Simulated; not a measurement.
# O6CoReSr2, r2SCAN: a self-consistent calculation at fixed positions

Program: an electronic-structure code (development build), plane waves with its own PAW datasets. The cell is disordered. It was generated, and needn't be a real material.

## Input

Lengths are in Å, energies in eV and positions fractional. Keys for the starting density, mixing and convergence are left out.

```yaml
crystal:
  lattice:
    - [5.008162, 0.008741, 0.387044]
    - [0.039021, 5.407071, 0.022347]
    - [0.61106, -0.365942, 4.676462]
  atoms:
    - { symbol: O, position: [0.545787, 0.943889, 0.320478] }
    - { symbol: O, position: [0.82444, 0.557058, 0.559866] }
    - { symbol: O, position: [0.415411, 0.600678, 0.12655] }
    - { symbol: O, position: [0.018262, 0.732125, 0.189691] }
    - { symbol: Co, position: [0.777821, 0.788095, 0.919264] }
    - { symbol: Re, position: [0.312106, 0.856671, 0.82644] }
    - { symbol: Sr, position: [0.375461, 0.341611, 0.58082] }
    - { symbol: Sr, position: [0.947894, 0.243101, 0.159075] }
    - { symbol: O, position: [0.150289, 0.708331, 0.465822] }
    - { symbol: O, position: [0.854254, 0.187543, 0.675131] }
kpoints:
  mp_grid: { grid: [4, 4, 4], shift: [0.5, 0.0, 0.0] }
magnetization:
  spin_polarized: false
scf:
  occupations: { method: fermi_dirac }
  lower_state_search: "off"
hamiltonian:
  pseudopotentials: { kind: paw }
  xc: r2scan
basis:
  ecutwfc: 500
```

## Result

- Free energy: -26519.3826 eV per cell, -2651.9383 eV per atom (its zero depends on the PAW datasets)
- Energy extrapolated to zero smearing: -26519.2653 eV per cell
- Valence electrons: 88
- k-points at the start of the run: 32
- Spin: not polarised

Electrons near each atom are the smooth valence density's integral over a sphere (radii in Å: O 0.95, Co 1.39, Re 1.40, Sr 1.40). The spheres may overlap, only waves up to 11 Å⁻¹ are summed, and the values aren't ionic charges.

| Atom | Electrons |
|---|---|
| O 1 | 5.54 |
| O 2 | 5.51 |
| O 3 | 5.53 |
| O 4 | 5.63 |
| Co 5 | 16.79 |
| Re 6 | 13.52 |
| Sr 7 | 8.24 |
| Sr 8 | 8.23 |
| O 9 | 5.54 |
| O 10 | 5.52 |

Long-wave Fourier components of the smooth valence density, as its integral over the cell times exp(-iG·r), in electrons:

| h k l | d, Å | Re | Im |
|---|---|---|---|
| 0 1 0 | 5.391 | 3.22 | 23.1 |
| 1 0 0 | 4.915 | 4.14 | 4.36 |
| 0 0 1 | 4.617 | 6.69 | 6.93 |
| 1 0 1 | 3.776 | -0.14 | 4.41 |
| 1 1 0 | 3.678 | -2.56 | 0.39 |
| 0 1 -1 | 3.646 | 11.2 | 10.7 |
| 1 -1 0 | 3.588 | -2.27 | 3.03 |
| 0 1 1 | 3.382 | 4.93 | 19.0 |
| 1 -1 1 | 3.157 | 15.8 | 10.9 |
| 1 0 -1 | 3.065 | 3.61 | 8.66 |
| 1 1 1 | 3.032 | 1.34 | -4.63 |
| 1 1 -1 | 2.743 | -7.24 | -2.23 |
| 0 2 0 | 2.696 | -20.5 | 5.79 |
| 1 -1 -1 | 2.592 | 6.18 | 1.91 |

This state isn't known to be the ground state.
